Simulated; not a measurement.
# Fe2Cl6Ni2, PBE: a self-consistent calculation at fixed positions

Program: an electronic-structure code (development build), plane waves with its own PAW datasets. The cell is a known structure type with other elements put in, then strained and with its atoms displaced. It was generated, and needn't be a real material.

## Input

Lengths are in Å, energies in eV and positions fractional. Keys for the starting density, mixing and convergence are left out.

```yaml
crystal:
  lattice:
    - [6.47604, 0.000347, 0.007044]
    - [-3.237719, 5.602893, -0.007292]
    - [0.005982, -0.003697, 5.50418]
  atoms:
    - { symbol: Fe, position: [0.354273, 0.665187, 0.760271] }
    - { symbol: Fe, position: [0.633932, 0.316277, 0.247179] }
    - { symbol: Cl, position: [0.170334, 0.851426, 0.251504] }
    - { symbol: Cl, position: [0.329593, 0.14466, 0.785309] }
    - { symbol: Cl, position: [0.173274, 0.331302, 0.23529] }
    - { symbol: Cl, position: [0.842173, 0.137849, 0.717572] }
    - { symbol: Cl, position: [0.670881, 0.818271, 0.230648] }
    - { symbol: Cl, position: [0.835004, 0.708249, 0.736749] }
    - { symbol: Ni, position: [0.993361, 0.986707, 0.983365] }
    - { symbol: Ni, position: [0.023323, 0.013608, 0.494853] }
kpoints:
  mp_grid: { grid: [3, 3, 3], shift: [0.5, 0.0, 0.5] }
magnetization:
  spin_polarized: true
  magnetic_field: 8.42
scf:
  occupations: { method: gaussian, width: 0.011 }
hamiltonian:
  pseudopotentials: { kind: paw }
  xc: pbe
basis:
  ecutwfc: 420
```

## Result

- Free energy: -27115.1783 eV per cell, -2711.5178 eV per atom (its zero depends on the PAW datasets)
- Energy extrapolated to zero smearing: -27115.1777 eV per cell
- Valence electrons: 110
- k-points at the start of the run: 14
- Spin: collinear
- Total spin moment of the cell: about 7.5 μB

Electrons near each atom are the smooth valence density's integral over a sphere (radii in Å: Fe 1.40, Cl 1.28, Ni 1.38). The spheres may overlap, only waves up to 11 Å⁻¹ are summed, and the values aren't ionic charges. The spin moments are the program's own, from other spheres that don't overlap.

| Atom | Electrons | Spin moment, μB |
|---|---|---|
| Fe 1 | 14.61 | 3.38 |
| Fe 2 | 14.61 | 3.38 |
| Cl 3 | 6.32 | 0.03 |
| Cl 4 | 6.31 | 0.03 |
| Cl 5 | 6.27 | 0.03 |
| Cl 6 | 6.38 | 0.02 |
| Cl 7 | 6.26 | 0.03 |
| Cl 8 | 6.44 | 0.02 |
| Ni 9 | 18.25 | 1.15 |
| Ni 10 | 18.16 | -1.07 |

Long-wave Fourier components of the smooth valence density, as its integral over the cell times exp(-iG·r), in electrons:

| h k l | d, Å | Re | Im |
|---|---|---|---|
| 1 0 0 | 5.607 | 20.4 | -2.74 |
| 1 -1 0 | 5.607 | 30.4 | -1.10 |
| 0 1 0 | 5.603 | 28.5 | 0.70 |
| 0 0 1 | 5.504 | 1.87 | 0.90 |
| 1 -1 1 | 3.933 | -16.3 | 2.12 |
| 1 0 1 | 3.930 | 9.50 | 2.80 |
| 0 1 -1 | 3.929 | 15.8 | 0.78 |
| 1 0 -1 | 3.926 | -13.3 | -1.89 |
| 0 1 1 | 3.924 | -16.7 | 4.56 |
| 1 -1 -1 | 3.923 | 17.4 | -1.85 |
| 2 -1 0 | 3.238 | 42.5 | -0.19 |
| 1 1 0 | 3.236 | 42.7 | 0.94 |
| 1 -2 0 | 3.236 | 44.1 | -5.92 |
| 2 0 0 | 2.804 | 11.9 | -2.58 |

This state isn't known to be the ground state.
